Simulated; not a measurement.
# Nb6Ga4, a composed functional: a self-consistent calculation at fixed positions

Program: an electronic-structure code (development build), plane waves with its own PAW datasets. The cell matches entry 1523839 of the Crystallography Open Database, at 1.003 times its volume per atom.

## Input

Lengths are in Å, energies in eV and positions fractional. Keys for the starting density, mixing and convergence are left out.

```yaml
crystal:
  lattice:
    - [6.92852437, 0.0, 0.0]
    - [0.0, 6.92852437, 0.0]
    - [0.0, 0.0, 3.50329895]
  atoms:
    - { symbol: Nb, position: [0.18, 0.68, 0.5] }
    - { symbol: Nb, position: [0.32, 0.18, 0.5] }
    - { symbol: Nb, position: [0.82, 0.32, 0.5] }
    - { symbol: Nb, position: [0.68, 0.82, 0.5] }
    - { symbol: Ga, position: [0.38, 0.88, 0.0] }
    - { symbol: Ga, position: [0.12, 0.38, 0.0] }
    - { symbol: Ga, position: [0.62, 0.12, 0.0] }
    - { symbol: Ga, position: [0.88, 0.62, 0.0] }
    - { symbol: Nb, position: [0.0, 0.0, 0.0] }
    - { symbol: Nb, position: [0.5, 0.5, 0.0] }
kpoints:
  mp_grid: { grid: [3, 3, 5], shift: [0.0, 0.0, 0.0] }
magnetization:
  spin_polarized: false
scf:
  occupations: { method: methfessel_paxton, width: 0.1068 }
  lower_state_search: "off"
hamiltonian:
  pseudopotentials: { kind: paw }
  xc: { exchange: { rpbe: 0.81, rpw86: 0.19 }, correlation: pbe }
basis:
  ecutwfc: 420
```

## Result

- Free energy: -42569.2419 eV per cell, -4256.9242 eV per atom (its zero depends on the PAW datasets)
- Energy extrapolated to zero smearing: -42569.2417 eV per cell
- Valence electrons: 130
- k-points at the start of the run: 9
- Spin: not polarised

Electrons near each atom are the smooth valence density's integral over a sphere (radii in Å: Nb 1.40, Ga 1.40). The spheres may overlap, only waves up to 11 Å⁻¹ are summed, and the values aren't ionic charges.

| Atom | Electrons |
|---|---|
| Nb 1 | 11.32 |
| Nb 2 | 11.32 |
| Nb 3 | 11.32 |
| Nb 4 | 11.32 |
| Ga 5 | 12.65 |
| Ga 6 | 12.65 |
| Ga 7 | 12.65 |
| Ga 8 | 12.65 |
| Nb 9 | 11.24 |
| Nb 10 | 11.24 |

Long-wave Fourier components of the smooth valence density, as its integral over the cell times exp(-iG·r), in electrons:

| h k l | d, Å | Re | Im |
|---|---|---|---|
| 1 1 0 | 4.899 | -10.9 | 0.00 |
| 1 -1 0 | 4.899 | -10.9 | 0.00 |
| 0 0 1 | 3.503 | 23.5 | 0.00 |
| 0 2 0 | 3.464 | -1.87 | 0.00 |
| 2 0 0 | 3.464 | -1.87 | 0.00 |
| 1 2 0 | 3.099 | 5.82 | 0.00 |
| 1 -2 0 | 3.099 | -5.82 | 0.00 |
| 2 1 0 | 3.099 | -5.82 | 0.00 |
| 2 -1 0 | 3.099 | 5.82 | 0.00 |
| 1 1 1 | 2.850 | -1.54 | 0.00 |
| 1 1 -1 | 2.850 | -1.54 | 0.00 |
| 1 -1 1 | 2.850 | -1.54 | 0.00 |
| 1 -1 -1 | 2.850 | -1.54 | 0.00 |
| 0 2 1 | 2.463 | 25.7 | 0.00 |

This state isn't known to be the ground state.
